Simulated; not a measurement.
# F6Rb2Th, PBE: a self-consistent calculation at fixed positions

Program: an electronic-structure code (development build), plane waves with its own PAW datasets. The cell is strained, with displaced atoms. It was generated, and needn't be a real material.

## Input

Lengths are in Å, energies in eV and positions fractional. Keys for the starting density, mixing and convergence are left out.

```yaml
crystal:
  lattice:
    - [3.594287, 6.201713, -0.000944]
    - [-3.287347, 6.024502, -0.001462]
    - [0.000289, -0.000777, 3.804483]
  atoms:
    - { symbol: F, position: [0.2299, 0.763205, 0.514772] }
    - { symbol: F, position: [0.797076, 0.989357, 0.463556] }
    - { symbol: F, position: [0.994371, 0.229144, 0.508513] }
    - { symbol: Rb, position: [0.342262, 0.343736, 0.462873] }
    - { symbol: Rb, position: [0.630214, 0.686162, 0.45784] }
    - { symbol: F, position: [0.673386, 0.354824, 0.930366] }
    - { symbol: F, position: [0.332794, 0.010838, 0.036776] }
    - { symbol: F, position: [0.956191, 0.65866, 0.997997] }
    - { symbol: Th, position: [0.040144, 0.960883, 0.017742] }
kpoints:
  mp_grid: { grid: [3, 3, 5], shift: [0.5, 0.5, 0.5] }
magnetization:
  spin_polarized: false
scf:
  occupations: { method: fermi_dirac }
  lower_state_search: "off"
hamiltonian:
  pseudopotentials: { kind: paw }
  xc: pbe
basis:
  ecutwfc: 420
```

## Result

- Free energy: -24632.7222 eV per cell, -2736.9691 eV per atom (its zero depends on the PAW datasets)
- Energy extrapolated to zero smearing: -24632.7222 eV per cell
- Valence electrons: 72
- k-points at the start of the run: 23
- Spin: not polarised

Electrons near each atom are the smooth valence density's integral over a sphere (radii in Å: F 0.96, Rb 1.40, Th 1.40). The spheres may overlap, only waves up to 11 Å⁻¹ are summed, and the values aren't ionic charges.

| Atom | Electrons |
|---|---|
| F 1 | 6.78 |
| F 2 | 6.71 |
| F 3 | 6.69 |
| Rb 4 | 7.48 |
| Rb 5 | 7.50 |
| F 6 | 6.66 |
| F 7 | 6.71 |
| F 8 | 6.67 |
| Th 9 | 8.43 |

Long-wave Fourier components of the smooth valence density, as its integral over the cell times exp(-iG·r), in electrons:

| h k l | d, Å | Re | Im |
|---|---|---|---|
| 1 0 0 | 6.126 | 9.03 | -0.72 |
| 1 1 0 | 6.107 | 9.95 | -2.20 |
| 0 1 0 | 5.865 | 8.40 | 2.89 |
| 0 0 1 | 3.804 | -5.45 | -2.51 |
| 2 1 0 | 3.584 | 1.87 | 4.56 |
| 1 -1 0 | 3.438 | 3.93 | -6.90 |
| 1 2 0 | 3.428 | 1.09 | -4.50 |
| 1 0 -1 | 3.232 | 3.66 | 0.35 |
| 1 0 1 | 3.232 | 0.28 | 1.37 |
| 1 1 -1 | 3.230 | -3.02 | -5.66 |
| 1 1 1 | 3.229 | -1.58 | 1.89 |
| 0 1 -1 | 3.192 | -1.18 | 4.12 |
| 0 1 1 | 3.191 | 2.76 | -2.85 |
| 2 0 0 | 3.063 | -4.14 | 2.85 |

This state isn't known to be the ground state.
